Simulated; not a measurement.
# Ge6Ta3, BLYP: a self-consistent calculation at fixed positions

Program: an electronic-structure code (development build), plane waves with its own PAW datasets. The cell is a slab in vacuum. It was generated, and needn't be a real material.

## Input

Lengths are in Å, energies in eV and positions fractional. Keys for the starting density, mixing and convergence are left out.

```yaml
crystal:
  lattice:
    - [7.020003, 0.0, 0.0]
    - [0.075684, 4.864698, 0.0]
    - [0.0, 0.0, 14.711783]
  atoms:
    - { symbol: Ge, position: [0.497725, 0.349225, 0.118389] }
    - { symbol: Ge, position: [0.827049, 0.117067, 0.162875] }
    - { symbol: Ge, position: [0.156115, 0.908837, 0.121824] }
    - { symbol: Ge, position: [0.504548, 0.872721, 0.037086] }
    - { symbol: Ge, position: [0.830709, 0.653435, 0.26136] }
    - { symbol: Ge, position: [0.164894, 0.376837, 0.028601] }
    - { symbol: Ta, position: [0.498492, 0.846399, 0.207826] }
    - { symbol: Ta, position: [0.836048, 0.613753, 0.06184] }
    - { symbol: Ta, position: [0.177626, 0.37322, 0.203096] }
kpoints:
  mp_grid: { grid: [3, 4, 1], shift: [0.0, 0.5, 0.0] }
magnetization:
  spin_polarized: false
scf:
  occupations: { method: fermi_dirac }
  lower_state_search: "off"
hamiltonian:
  pseudopotentials: { kind: paw }
  xc: blyp
basis:
  ecutwfc: 420
```

## Result

- Free energy: -55692.8756 eV per cell, -6188.0973 eV per atom (its zero depends on the PAW datasets)
- Energy extrapolated to zero smearing: -55692.7491 eV per cell
- Valence electrons: 123
- k-points at the start of the run: 6
- Spin: not polarised

Electrons near each atom are the smooth valence density's integral over a sphere (radii in Å: Ge 1.40, Ta 1.40). The spheres may overlap, only waves up to 11 Å⁻¹ are summed, and the values aren't ionic charges.

| Atom | Electrons |
|---|---|
| Ge 1 | 13.25 |
| Ge 2 | 13.13 |
| Ge 3 | 13.22 |
| Ge 4 | 13.02 |
| Ge 5 | 12.85 |
| Ge 6 | 12.98 |
| Ta 7 | 11.20 |
| Ta 8 | 11.08 |
| Ta 9 | 11.19 |

Long-wave Fourier components of the smooth valence density, as its integral over the cell times exp(-iG·r), in electrons:

| h k l | d, Å | Re | Im |
|---|---|---|---|
| 0 0 1 | 14.712 | 71.6 | -78.7 |
| 0 0 2 | 7.356 | -4.65 | -66.1 |
| 1 0 0 | 7.019 | -0.33 | 0.46 |
| 1 0 1 | 6.335 | 1.57 | -9.28 |
| 1 0 -1 | 6.335 | -9.39 | -5.43 |
| 1 0 2 | 5.078 | -10.2 | -8.16 |
| 1 0 -2 | 5.078 | -0.81 | -15.0 |
| 0 0 3 | 4.904 | -16.3 | -17.4 |
| 0 1 0 | 4.865 | -3.73 | 6.23 |
| 0 1 1 | 4.619 | 4.52 | -0.74 |
| 0 1 -1 | 4.619 | -5.06 | -1.94 |
| 0 1 2 | 4.058 | -7.89 | -9.71 |
| 0 1 -2 | 4.058 | 3.99 | 2.96 |
| 1 1 0 | 4.028 | -24.0 | -4.51 |

This state isn't known to be the ground state.
